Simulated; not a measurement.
# Cl6KYCs2, a composed functional: a self-consistent calculation at fixed positions

Program: an electronic-structure code (development build), plane waves with its own PAW datasets. The cell is a known structure type with other elements put in, at an estimated volume. It was generated, and needn't be a real material.

## Input

Lengths are in Å, energies in eV and positions fractional. Keys for the starting density, mixing and convergence are left out.

```yaml
crystal:
  lattice:
    - [0.0, 5.322597, 5.322597]
    - [5.322597, 0.0, 5.322597]
    - [5.322597, 5.322597, 0.0]
  atoms:
    - { symbol: Cl, position: [0.775, 0.225, 0.225] }
    - { symbol: Cl, position: [0.225, 0.775, 0.225] }
    - { symbol: Cl, position: [0.225, 0.775, 0.775] }
    - { symbol: Cl, position: [0.775, 0.225, 0.775] }
    - { symbol: Cl, position: [0.225, 0.225, 0.775] }
    - { symbol: Cl, position: [0.775, 0.775, 0.225] }
    - { symbol: K, position: [0.5, 0.5, 0.5] }
    - { symbol: "Y", position: [0.0, 0.0, 0.0] }
    - { symbol: Cs, position: [0.25, 0.25, 0.25] }
    - { symbol: Cs, position: [0.75, 0.75, 0.75] }
kpoints:
  mp_grid: { grid: [3, 3, 3], shift: [0.0, 0.0, 0.0] }
magnetization:
  spin_polarized: false
scf:
  occupations: { method: fermi_dirac }
  lower_state_search: "off"
hamiltonian:
  pseudopotentials: { kind: paw }
  xc: { exchange: r2scan, correlation: pbe }
basis:
  ecutwfc: 500
```

## Result

- Free energy: -23297.9254 eV per cell, -2329.7925 eV per atom (its zero depends on the PAW datasets)
- Energy extrapolated to zero smearing: -23297.9254 eV per cell
- Valence electrons: 80
- k-points at the start of the run: 4
- Spin: not polarised

Electrons near each atom are the smooth valence density's integral over a sphere (radii in Å: Cl 1.28, K 1.40, Y 1.40, Cs 1.40). The spheres may overlap, only waves up to 11 Å⁻¹ are summed, and the values aren't ionic charges.

| Atom | Electrons |
|---|---|
| Cl 1 | 6.37 |
| Cl 2 | 6.37 |
| Cl 3 | 6.37 |
| Cl 4 | 6.37 |
| Cl 5 | 6.37 |
| Cl 6 | 6.37 |
| K 7 | 7.90 |
| Y 8 | 9.39 |
| Cs 9 | 6.68 |
| Cs 10 | 6.68 |

Long-wave Fourier components of the smooth valence density, as its integral over the cell times exp(-iG·r), in electrons:

| h k l | d, Å | Re | Im |
|---|---|---|---|
| 0 0 1 | 6.146 | 6.95 | 0.00 |
| 0 1 0 | 6.146 | 6.95 | 0.00 |
| 1 0 0 | 6.146 | 6.95 | 0.00 |
| 1 1 1 | 6.146 | 6.95 | 0.00 |
| 0 1 1 | 5.323 | 15.4 | 0.00 |
| 1 0 1 | 5.323 | 15.4 | 0.00 |
| 1 1 0 | 5.323 | 15.4 | 0.00 |
| 0 1 -1 | 3.764 | 12.8 | 0.00 |
| 1 0 -1 | 3.764 | 12.8 | 0.00 |
| 1 1 2 | 3.764 | 12.8 | 0.00 |
| 1 -1 0 | 3.764 | 12.8 | 0.00 |
| 1 2 1 | 3.764 | 12.8 | 0.00 |
| 2 1 1 | 3.764 | 12.8 | 0.00 |
| 0 1 2 | 3.210 | -0.82 | 0.00 |

This state isn't known to be the ground state.
